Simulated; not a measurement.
# GaW, PBE: a self-consistent calculation at fixed positions

Program: an electronic-structure code (development build), plane waves with its own PAW datasets. The cell is a known structure type with other elements put in, at an estimated volume. It was generated, and needn't be a real material.

## Input

Lengths are in Å, energies in eV and positions fractional. Keys for the starting density, mixing and convergence are left out.

```yaml
crystal:
  lattice:
    - [0.0, 2.78969, 2.78969]
    - [2.78969, 0.0, 2.78969]
    - [2.78969, 2.78969, 0.0]
  atoms:
    - { symbol: Ga, position: [0.0, 0.0, 0.0] }
    - { symbol: W, position: [0.25, 0.25, 0.25] }
kpoints:
  mp_grid: { grid: [6, 6, 6], shift: [0.0, 0.0, 0.0] }
magnetization:
  spin_polarized: false
scf:
  occupations: { method: fermi_dirac }
  lower_state_search: "off"
hamiltonian:
  pseudopotentials: { kind: paw }
  xc: pbe
basis:
  ecutwfc: 420
```

## Result

- Free energy: -14163.5820 eV per cell, -7081.7910 eV per atom (its zero depends on the PAW datasets)
- Energy extrapolated to zero smearing: -14163.5427 eV per cell
- Valence electrons: 27
- k-points at the start of the run: 16
- Spin: not polarised

Electrons near each atom are the smooth valence density's integral over a sphere (radii in Å: Ga 1.40, W 1.40). The spheres may overlap, only waves up to 11 Å⁻¹ are summed, and the values aren't ionic charges.

| Atom | Electrons |
|---|---|
| Ga 1 | 12.72 |
| W 2 | 12.32 |

Long-wave Fourier components of the smooth valence density, as its integral over the cell times exp(-iG·r), in electrons:

| h k l | d, Å | Re | Im |
|---|---|---|---|
| 0 0 1 | 3.221 | 9.45 | -7.82 |
| 0 1 0 | 3.221 | 9.45 | -7.82 |
| 1 0 0 | 3.221 | 9.45 | -7.82 |
| 1 1 1 | 3.221 | 9.45 | 7.82 |
| 0 1 1 | 2.790 | 2.06 | 0.00 |
| 1 0 1 | 2.790 | 2.06 | 0.00 |
| 1 1 0 | 2.790 | 2.06 | 0.00 |
| 0 1 -1 | 1.973 | 10.7 | 0.00 |
| 1 0 -1 | 1.973 | 10.7 | 0.00 |
| 1 1 2 | 1.973 | 10.7 | 0.00 |
| 1 2 1 | 1.973 | 10.7 | 0.00 |
| 1 -1 0 | 1.973 | 10.7 | 0.00 |
| 2 1 1 | 1.973 | 10.7 | 0.00 |
| 0 1 2 | 1.682 | 5.88 | 2.61 |

This state isn't known to be the ground state.
